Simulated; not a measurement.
# O6F2Be4B2, r2SCAN: a self-consistent calculation at fixed positions

Program: an electronic-structure code (development build), plane waves with its own PAW datasets. The cell is disordered. It was generated, and needn't be a real material.

## Input

Lengths are in Å, energies in eV and positions fractional. Keys for the starting density, mixing and convergence are left out.

```yaml
crystal:
  lattice:
    - [5.931793, -0.110106, 0.119978]
    - [-0.254428, 5.025095, 0.421931]
    - [-0.921381, 0.134169, 5.356561]
  atoms:
    - { symbol: O, position: [0.666606, 0.351867, 0.364483] }
    - { symbol: O, position: [0.288096, 0.602664, 0.305991] }
    - { symbol: F, position: [0.108678, 0.936338, 0.256729] }
    - { symbol: F, position: [0.339202, 0.207286, 0.360221] }
    - { symbol: Be, position: [0.84535, 0.20569, 0.030496] }
    - { symbol: Be, position: [0.611129, 0.76782, 0.128655] }
    - { symbol: Be, position: [0.62096, 0.642615, 0.655512] }
    - { symbol: Be, position: [0.150518, 0.326816, 0.703972] }
    - { symbol: B, position: [0.287436, 0.841901, 0.77133] }
    - { symbol: B, position: [0.967543, 0.683943, 0.969654] }
    - { symbol: O, position: [0.536026, 0.183957, 0.698874] }
    - { symbol: O, position: [0.83206, 0.044791, 0.600328] }
    - { symbol: O, position: [0.454992, 0.310241, 0.027783] }
    - { symbol: O, position: [0.932126, 0.638928, 0.437009] }
kpoints:
  mp_grid: { grid: [3, 4, 4], shift: [0.0, 0.0, 0.5] }
magnetization:
  spin_polarized: false
scf:
  occupations: { method: fermi_dirac, width: 0.0461 }
  lower_state_search: "off"
hamiltonian:
  pseudopotentials: { kind: paw }
  xc: r2scan
basis:
  ecutwfc: 500
```

## Result

- Free energy: -5678.9947 eV per cell, -405.6425 eV per atom (its zero depends on the PAW datasets)
- Energy extrapolated to zero smearing: -5678.9662 eV per cell
- Valence electrons: 64
- k-points at the start of the run: 24
- Spin: not polarised

Electrons near each atom are the smooth valence density's integral over a sphere (radii in Å: O 0.95, F 0.96, Be 1.31, B 1.15). The spheres may overlap, only waves up to 11 Å⁻¹ are summed, and the values aren't ionic charges.

| Atom | Electrons |
|---|---|
| O 1 | 5.28 |
| O 2 | 5.26 |
| F 3 | 6.57 |
| F 4 | 6.55 |
| Be 5 | 1.03 |
| Be 6 | 1.10 |
| Be 7 | 1.08 |
| Be 8 | 0.97 |
| B 9 | 1.98 |
| B 10 | 2.01 |
| O 11 | 5.31 |
| O 12 | 5.30 |
| O 13 | 5.30 |
| O 14 | 5.31 |

Long-wave Fourier components of the smooth valence density, as the integral over the cell of the density times exp(-iG·r), in electrons:

| h k l | d, Å | Re | Im |
|---|---|---|---|
| 1 0 0 | 5.859 | -4.09 | -3.55 |
| 0 0 1 | 5.345 | -12.2 | -11.7 |
| 0 1 0 | 5.009 | 1.49 | -8.34 |
| 1 0 -1 | 4.265 | 6.34 | -0.88 |
| 1 -1 0 | 3.907 | 1.94 | -17.9 |
| 0 1 1 | 3.867 | 0.85 | 6.57 |
| 1 1 0 | 3.715 | 6.82 | 16.5 |
| 1 0 1 | 3.694 | -13.9 | -7.09 |
| 0 1 -1 | 3.474 | -3.47 | -4.25 |
| 1 -1 -1 | 3.463 | 10.9 | 6.88 |
| 1 1 -1 | 3.068 | 2.22 | 2.51 |
| 1 1 1 | 3.034 | -1.35 | -6.77 |
| 2 0 0 | 2.930 | 0.81 | 5.77 |
| 1 -1 1 | 2.915 | -5.69 | -3.80 |

This state isn't known to be the ground state.
